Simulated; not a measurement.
# Mg2FeMn3O8, PBE: a self-consistent calculation at fixed positions

Program: an electronic-structure code (development build), plane waves with its own PAW datasets. The cell is a crystal's, with a point defect. It was generated, and needn't be a real material.

## Input

Lengths are in Å, energies in eV and positions fractional. Keys for the starting density, mixing and convergence are left out.

```yaml
crystal:
  lattice:
    - [0.045876, 5.823235, 0.017028]
    - [5.797481, 0.045876, -0.090544]
    - [2.995068, 2.920754, -4.64564]
  atoms:
    - { symbol: Mg, position: [0.01939, 0.009882, 0.990396] }
    - { symbol: Mg, position: [0.717014, 0.229456, 0.528843] }
    - { symbol: Fe, position: [0.882706, 0.614806, 0.7902] }
    - { symbol: Mn, position: [0.371563, 0.629967, 0.238001] }
    - { symbol: Mn, position: [0.375139, 0.608836, 0.763502] }
    - { symbol: Mn, position: [0.381773, 0.131949, 0.221351] }
    - { symbol: O, position: [0.62395, 0.373629, 0.252647] }
    - { symbol: O, position: [0.092093, 0.369098, 0.748468] }
    - { symbol: O, position: [0.111168, 0.391899, 0.258285] }
    - { symbol: O, position: [0.145354, 0.891052, 0.716463] }
    - { symbol: O, position: [0.104952, 0.853329, 0.275342] }
    - { symbol: O, position: [0.624998, 0.393668, 0.741233] }
    - { symbol: O, position: [0.591563, 0.886502, 0.283728] }
    - { symbol: O, position: [0.607569, 0.873924, 0.787396] }
kpoints:
  mp_grid: { grid: [4, 4, 4], shift: [0.0, 0.5, 0.5] }
magnetization:
  spin_polarized: false
scf:
  occupations: { method: fermi_dirac }
  lower_state_search: "off"
hamiltonian:
  pseudopotentials: { kind: paw }
  xc: pbe
basis:
  ecutwfc: 420
```

## Result

- Free energy: -24562.5577 eV per cell, -1754.4684 eV per atom (its zero depends on the PAW datasets)
- Energy extrapolated to zero smearing: -24562.2212 eV per cell
- Valence electrons: 129
- k-points at the start of the run: 32
- Spin: not polarised

Electrons near each atom are the smooth valence density's integral over a sphere (radii in Å: Mg 1.40, Fe 1.40, Mn 1.40, O 0.95). The spheres may overlap, only waves up to 11 Å⁻¹ are summed, and the values aren't ionic charges.

| Atom | Electrons |
|---|---|
| Mg 1 | 10.21 |
| Mg 2 | 10.63 |
| Fe 3 | 15.81 |
| Mn 4 | 14.65 |
| Mn 5 | 14.56 |
| Mn 6 | 14.66 |
| O 7 | 5.64 |
| O 8 | 5.68 |
| O 9 | 5.60 |
| O 10 | 5.63 |
| O 11 | 5.64 |
| O 12 | 5.66 |
| O 13 | 5.62 |
| O 14 | 5.67 |

Long-wave Fourier components of the smooth valence density, as its integral over the cell times exp(-iG·r), in electrons:

| h k l | d, Å | Re | Im |
|---|---|---|---|
| 0 1 1 | 4.977 | -10.6 | -9.38 |
| 1 0 0 | 4.936 | -10.5 | -10.4 |
| 1 0 1 | 4.908 | -11.0 | 10.5 |
| 0 1 0 | 4.837 | -11.3 | 8.60 |
| 0 0 1 | 4.607 | 5.16 | 2.74 |
| 1 1 1 | 4.140 | -1.17 | -2.79 |
| 1 -1 0 | 4.075 | -4.32 | -2.47 |
| 1 1 2 | 3.108 | 13.2 | -6.78 |
| 1 -1 -1 | 3.094 | 13.5 | -1.91 |
| 1 1 0 | 3.052 | 12.6 | 0.23 |
| 1 -1 1 | 3.013 | 14.5 | -0.22 |
| 2 0 1 | 2.911 | 13.1 | 7.16 |
| 0 2 1 | 2.897 | 14.6 | -2.02 |
| 0 1 2 | 2.750 | 13.2 | -22.8 |

This state isn't known to be the ground state.
